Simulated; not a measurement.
# Ca2B4Rh4, PBE0: a self-consistent calculation at fixed positions

Program: an electronic-structure code (development build), plane waves with its own PAW datasets. The cell is strained, with displaced atoms. It was generated, and needn't be a real material.

## Input

Lengths are in Å, energies in eV and positions fractional. Keys for the starting density, mixing and convergence are left out.

```yaml
crystal:
  lattice:
    - [-0.001153, 4.54705, 2.843962]
    - [0.019007, -4.579432, 2.895265]
    - [5.238153, 0.00462, -2.853379]
  atoms:
    - { symbol: Ca, position: [0.970461, 0.963691, 0.992748] }
    - { symbol: Ca, position: [0.745317, 0.227881, 0.487202] }
    - { symbol: B, position: [0.35173, 0.672684, 0.036242] }
    - { symbol: B, position: [0.730826, 0.380494, 0.030955] }
    - { symbol: B, position: [0.449713, 0.613235, 0.513909] }
    - { symbol: B, position: [0.112483, 0.91687, 0.525149] }
    - { symbol: Rh, position: [0.29824, 0.381279, 0.747247] }
    - { symbol: Rh, position: [0.650357, 0.629505, 0.232345] }
    - { symbol: Rh, position: [0.382226, 0.878606, 0.746337] }
    - { symbol: Rh, position: [0.133328, 0.619262, 0.227212] }
kpoints:
  mp_grid: { grid: [3, 2, 2], shift: [0, 0, 0] }
magnetization:
  spin_polarized: false
scf:
  occupations: { method: fermi_dirac }
hamiltonian:
  pseudopotentials: { kind: paw }
  xc: pbe0
basis:
  ecutwfc: 420
```

## Result

The hybrid ran on the mesh above. Its free energy and density were then corrected to a 4×4×4 mesh, by adding the change that a PBE run showed between the two meshes.

- Free energy: -29879.5536 eV per cell, -2987.9554 eV per atom (its zero depends on the PAW datasets)
- Valence electrons: 100
- k-points at the start of the run: 8
- Spin: not polarised

Electrons near each atom are the smooth valence density's integral over a sphere (radii in Å: Ca 1.40, B 1.15, Rh 1.40). The spheres may overlap, only waves up to 11 Å⁻¹ are summed, and the values aren't ionic charges.

| Atom | Electrons |
|---|---|
| Ca 1 | 8.51 |
| Ca 2 | 8.53 |
| B 3 | 3.94 |
| B 4 | 3.55 |
| B 5 | 3.04 |
| B 6 | 3.33 |
| Rh 7 | 16.90 |
| Rh 8 | 17.19 |
| Rh 9 | 17.01 |
| Rh 10 | 17.32 |

Long-wave Fourier components of the smooth valence density, as its integral over the cell times exp(-iG·r), in electrons:

| h k l | d, Å | Re | Im |
|---|---|---|---|
| 0 0 1 | 5.247 | 3.05 | -0.40 |
| 1 -1 0 | 4.563 | -2.20 | 7.17 |
| 0 1 0 | 4.440 | -13.7 | 16.6 |
| 0 1 -1 | 4.414 | -17.2 | -10.6 |
| 1 0 0 | 4.395 | -7.90 | -14.2 |
| 1 0 -1 | 4.386 | -16.9 | 11.1 |
| 1 -1 -1 | 3.451 | 15.5 | -0.52 |
| 1 -1 1 | 3.436 | 2.48 | -1.10 |
| 1 1 -1 | 2.869 | -1.58 | 5.16 |
| 0 1 1 | 2.854 | 14.5 | 22.1 |
| 1 0 1 | 2.838 | 23.3 | -13.7 |
| 0 1 -2 | 2.833 | 13.7 | -21.0 |
| 1 0 -2 | 2.830 | 16.1 | 20.5 |
| 0 0 2 | 2.623 | -23.2 | -5.90 |

This state isn't known to be the ground state.
